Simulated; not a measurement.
# Pb2Pt4O8, PBE: a self-consistent calculation at fixed positions

Program: an electronic-structure code (development build), plane waves with its own PAW datasets. The cell is strained, with displaced atoms. It was generated, and needn't be a real material.

## Input

Lengths are in Å, energies in eV and positions fractional. Keys for the starting density, mixing and convergence are left out.

```yaml
crystal:
  lattice:
    - [6.027467, -0.015494, 0.034002]
    - [-2.810052, 5.930972, -0.012964]
    - [-1.731103, -1.57869, 4.892654]
  atoms:
    - { symbol: Pb, position: [0.764843, 0.861836, 0.117005] }
    - { symbol: Pb, position: [0.259164, 0.156772, 0.845313] }
    - { symbol: Pt, position: [0.000115, 0.493252, 0.495803] }
    - { symbol: Pt, position: [0.489006, 0.998826, 0.513673] }
    - { symbol: Pt, position: [0.978105, 0.46945, 0.987976] }
    - { symbol: Pt, position: [0.502628, 0.50636, 0.511186] }
    - { symbol: O, position: [0.606411, 0.26779, 0.387424] }
    - { symbol: O, position: [0.43092, 0.734218, 0.665747] }
    - { symbol: O, position: [0.323847, 0.486783, 0.113193] }
    - { symbol: O, position: [0.648212, 0.475224, 0.88994] }
    - { symbol: O, position: [0.189461, 0.843208, 0.18386] }
    - { symbol: O, position: [0.841133, 0.145261, 0.845662] }
    - { symbol: O, position: [0.148605, 0.283919, 0.507486] }
    - { symbol: O, position: [0.91001, 0.744815, 0.535052] }
kpoints:
  mp_grid: { grid: [4, 3, 4], shift: [0.0, 0.0, 0.5] }
magnetization:
  spin_polarized: false
scf:
  occupations: { method: fermi_dirac }
  lower_state_search: "off"
hamiltonian:
  pseudopotentials: { kind: paw }
  xc: pbe
basis:
  ecutwfc: 420
```

## Result

- Free energy: -78431.7856 eV per cell, -5602.2704 eV per atom (its zero depends on the PAW datasets)
- Energy extrapolated to zero smearing: -78431.7157 eV per cell
- Valence electrons: 148
- k-points at the start of the run: 24
- Spin: not polarised

Electrons near each atom are the smooth valence density's integral over a sphere (radii in Å: Pb 1.40, Pt 1.40, O 0.95). The spheres may overlap, only waves up to 11 Å⁻¹ are summed, and the values aren't ionic charges.

| Atom | Electrons |
|---|---|
| Pb 1 | 11.91 |
| Pb 2 | 12.09 |
| Pt 3 | 17.43 |
| Pt 4 | 17.74 |
| Pt 5 | 17.69 |
| Pt 6 | 17.57 |
| O 7 | 5.77 |
| O 8 | 5.79 |
| O 9 | 5.73 |
| O 10 | 5.77 |
| O 11 | 5.70 |
| O 12 | 5.76 |
| O 13 | 5.78 |
| O 14 | 5.63 |

Long-wave Fourier components of the smooth valence density, as the integral over the cell of the density times exp(-iG·r), in electrons:

| h k l | d, Å | Re | Im |
|---|---|---|---|
| 0 1 0 | 5.638 | -23.6 | -4.54 |
| 1 -1 0 | 5.242 | -9.96 | 0.90 |
| 1 0 0 | 4.958 | -1.64 | -0.21 |
| 0 0 1 | 4.903 | -19.1 | 6.59 |
| 1 0 -1 | 4.545 | 19.5 | 7.58 |
| 0 1 -1 | 4.434 | -5.96 | -1.73 |
| 1 -1 -1 | 3.883 | 8.41 | 1.38 |
| 1 -1 1 | 3.340 | 7.35 | 5.29 |
| 1 1 -1 | 3.272 | -12.0 | 1.43 |
| 1 -2 0 | 3.244 | 2.35 | -3.28 |
| 0 1 1 | 3.240 | 12.6 | -1.85 |
| 1 1 0 | 3.045 | -20.7 | -2.18 |
| 1 0 1 | 2.934 | 20.3 | 1.33 |
| 2 -1 -1 | 2.902 | -26.5 | 3.59 |

This state isn't known to be the ground state.
